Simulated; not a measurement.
# Sn2Zr2Cl12, r2SCAN: a self-consistent calculation at fixed positions

Program: an electronic-structure code (development build), plane waves with its own PAW datasets. The cell is a known structure type with other elements put in, at an estimated volume. It was generated, and needn't be a real material.

## Input

Lengths are in Å, energies in eV and positions fractional. Keys for the starting density, mixing and convergence are left out.

```yaml
crystal:
  lattice:
    - [8.144856, 0.0, 0.0]
    - [0.0, 6.467572, 0.0]
    - [-3.5365, 0.0, 7.854768]
  atoms:
    - { symbol: Sn, position: [0.75, 0.031, 0.25] }
    - { symbol: Sn, position: [0.25, 0.969, 0.75] }
    - { symbol: Zr, position: [0.75, 0.48265, 0.75] }
    - { symbol: Zr, position: [0.25, 0.51735, 0.25] }
    - { symbol: Cl, position: [0.6795, 0.205, 0.9173] }
    - { symbol: Cl, position: [0.8205, 0.205, 0.5827] }
    - { symbol: Cl, position: [0.3205, 0.795, 0.0827] }
    - { symbol: Cl, position: [0.1795, 0.795, 0.4173] }
    - { symbol: Cl, position: [0.9184, 0.6849, 0.0332] }
    - { symbol: Cl, position: [0.5816, 0.6849, 0.4668] }
    - { symbol: Cl, position: [0.0816, 0.3151, 0.9668] }
    - { symbol: Cl, position: [0.4184, 0.3151, 0.5332] }
    - { symbol: Cl, position: [0.5101, 0.6842, 0.8082] }
    - { symbol: Cl, position: [0.9899, 0.6842, 0.6918] }
    - { symbol: Cl, position: [0.4899, 0.3158, 0.1918] }
    - { symbol: Cl, position: [0.0101, 0.3158, 0.3082] }
kpoints:
  mp_grid: { grid: [3, 3, 3], shift: [0.0, 0.0, 0.5] }
magnetization:
  spin_polarized: false
scf:
  occupations: { method: fermi_dirac, width: 0.0702 }
  lower_state_search: "off"
hamiltonian:
  pseudopotentials: { kind: paw }
  xc: r2scan
basis:
  ecutwfc: 500
```

## Result

- Free energy: -33495.0216 eV per cell, -2093.4388 eV per atom (its zero depends on the PAW datasets)
- Energy extrapolated to zero smearing: -33495.0216 eV per cell
- Valence electrons: 136
- k-points at the start of the run: 10
- Spin: not polarised

Electrons near each atom are the smooth valence density's integral over a sphere (radii in Å: Sn 1.40, Zr 1.40, Cl 1.28). The spheres may overlap, only waves up to 11 Å⁻¹ are summed, and the values aren't ionic charges.

| Atom | Electrons |
|---|---|
| Sn 1 | 11.81 |
| Sn 2 | 11.81 |
| Zr 3 | 9.75 |
| Zr 4 | 9.75 |
| Cl 5 | 6.25 |
| Cl 6 | 6.25 |
| Cl 7 | 6.25 |
| Cl 8 | 6.25 |
| Cl 9 | 6.26 |
| Cl 10 | 6.26 |
| Cl 11 | 6.26 |
| Cl 12 | 6.26 |
| Cl 13 | 6.26 |
| Cl 14 | 6.26 |
| Cl 15 | 6.26 |
| Cl 16 | 6.26 |

Long-wave Fourier components of the smooth valence density, as its integral over the cell times exp(-iG·r), in electrons:

| h k l | d, Å | Re | Im |
|---|---|---|---|
| 1 0 -1 | 7.025 | 8.95 | 0.00 |
| 0 1 0 | 6.468 | -8.78 | 0.00 |
| 0 1 1 | 4.993 | -6.42 | 0.00 |
| 0 1 -1 | 4.993 | 6.42 | 0.00 |
| 1 1 0 | 4.877 | 13.8 | 0.00 |
| 1 -1 0 | 4.877 | -13.8 | 0.00 |
| 1 1 -1 | 4.758 | -40.6 | 0.00 |
| 1 -1 -1 | 4.758 | -40.6 | 0.00 |
| 1 0 1 | 4.545 | -1.28 | 0.00 |
| 0 0 2 | 3.927 | -21.1 | 0.00 |
| 1 1 1 | 3.719 | 24.4 | 0.00 |
| 1 -1 1 | 3.719 | 24.4 | 0.00 |
| 2 0 0 | 3.713 | -16.9 | 0.00 |
| 1 1 -2 | 3.564 | -13.6 | 0.00 |

This state isn't known to be the ground state.
